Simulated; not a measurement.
# V16C8, r2SCAN: a self-consistent calculation at fixed positions

Program: an electronic-structure code (development build), plane waves with its own PAW datasets. The cell is strained, with displaced atoms. It was generated, and needn't be a real material.

## Input

Lengths are in Å, energies in eV and positions fractional. Keys for the starting density, mixing and convergence are left out.

```yaml
crystal:
  lattice:
    - [4.658711, -0.253469, -5.088839]
    - [0.007118, 5.783873, 0.296146]
    - [4.708957, 0.264787, 5.134496]
  atoms:
    - { symbol: V, position: [0.083861, 0.134756, 0.167752], spin: 2.0 }
    - { symbol: V, position: [0.582846, 0.123698, 0.662891], spin: 2.0 }
    - { symbol: V, position: [0.327523, 0.349426, 0.93435], spin: 2.0 }
    - { symbol: V, position: [0.837473, 0.3752, 0.41537], spin: 2.0 }
    - { symbol: V, position: [0.403738, 0.369654, 0.327065], spin: 2.0 }
    - { symbol: V, position: [0.925423, 0.374236, 0.841793], spin: 2.0 }
    - { symbol: V, position: [0.162089, 0.129571, 0.575117], spin: 2.0 }
    - { symbol: V, position: [0.670816, 0.153037, 0.073351], spin: 2.0 }
    - { symbol: V, position: [0.425852, 0.876258, 0.322278], spin: 2.0 }
    - { symbol: V, position: [0.916618, 0.853467, 0.837959], spin: 2.0 }
    - { symbol: V, position: [0.164603, 0.646438, 0.589406], spin: 2.0 }
    - { symbol: V, position: [0.656499, 0.61257, 0.087449], spin: 2.0 }
    - { symbol: V, position: [0.104099, 0.630567, 0.160743], spin: 2.0 }
    - { symbol: V, position: [0.567334, 0.63704, 0.664749], spin: 2.0 }
    - { symbol: V, position: [0.329233, 0.856848, 0.915256], spin: 2.0 }
    - { symbol: V, position: [0.838448, 0.856127, 0.416852], spin: 2.0 }
    - { symbol: C, position: [0.379161, 0.382722, 0.634618] }
    - { symbol: C, position: [0.859499, 0.38568, 0.1311] }
    - { symbol: C, position: [0.382235, 0.11788, 0.142188] }
    - { symbol: C, position: [0.878471, 0.118048, 0.623332] }
    - { symbol: C, position: [0.114867, 0.621768, 0.87177] }
    - { symbol: C, position: [0.634645, 0.625803, 0.369581] }
    - { symbol: C, position: [0.134577, 0.900605, 0.376561] }
    - { symbol: C, position: [0.647187, 0.875365, 0.880529] }
kpoints:
  mp_grid: { grid: [3, 3, 3], shift: [0.5, 0.0, 0.0] }
magnetization:
  spin_polarized: true
scf:
  occupations: { method: fermi_dirac }
hamiltonian:
  pseudopotentials: { kind: paw }
  xc: r2scan
basis:
  ecutwfc: 500
```

## Result

- Free energy: -48695.4231 eV per cell, -2028.9760 eV per atom (its zero depends on the PAW datasets)
- Energy extrapolated to zero smearing: -48695.1876 eV per cell
- Valence electrons: 240
- k-points at the start of the run: 14
- Spin: collinear, with every site's spin moment under 0.01 μB

Electrons near each atom are the smooth valence density's integral over a sphere (radii in Å: V 1.40, C 1.06). The spheres may overlap, only waves up to 11 Å⁻¹ are summed, and the values aren't ionic charges.

| Atom | Electrons |
|---|---|
| V 1 | 12.67 |
| V 2 | 12.48 |
| V 3 | 12.63 |
| V 4 | 12.65 |
| V 5 | 12.58 |
| V 6 | 12.68 |
| V 7 | 12.72 |
| V 8 | 12.78 |
| V 9 | 12.83 |
| V 10 | 12.79 |
| V 11 | 12.59 |
| V 12 | 12.79 |
| V 13 | 12.51 |
| V 14 | 12.62 |
| V 15 | 12.51 |
| V 16 | 12.68 |
| C 17 | 4.03 |
| C 18 | 4.21 |
| C 19 | 4.25 |
| C 20 | 4.03 |
| C 21 | 4.28 |
| C 22 | 4.14 |
| C 23 | 4.13 |
| C 24 | 4.06 |

Long-wave Fourier components of the smooth valence density, as the integral over the cell of the density times exp(-iG·r), in electrons:

| h k l | d, Å | Re | Im |
|---|---|---|---|
| 0 0 1 | 6.927 | 2.47 | -2.40 |
| 1 0 0 | 6.861 | 0.50 | -3.04 |
| 0 1 0 | 5.761 | -1.86 | 0.57 |
| 1 0 -1 | 5.092 | 0.44 | -2.75 |
| 1 0 1 | 4.684 | -1.87 | 1.40 |
| 0 1 1 | 4.591 | -7.56 | -0.91 |
| 1 -1 0 | 4.566 | -0.51 | -1.49 |
| 0 1 -1 | 4.284 | 0.23 | -4.12 |
| 1 1 0 | 4.273 | 0.23 | -1.13 |
| 1 -1 -1 | 4.024 | -1.30 | 2.06 |
| 1 1 1 | 3.637 | -15.5 | 1.47 |
| 1 1 -1 | 3.636 | 4.68 | 1.53 |
| 1 -1 1 | 3.631 | -17.1 | -2.98 |
| 0 0 2 | 3.464 | 1.78 | -1.39 |

This state isn't known to be the ground state.
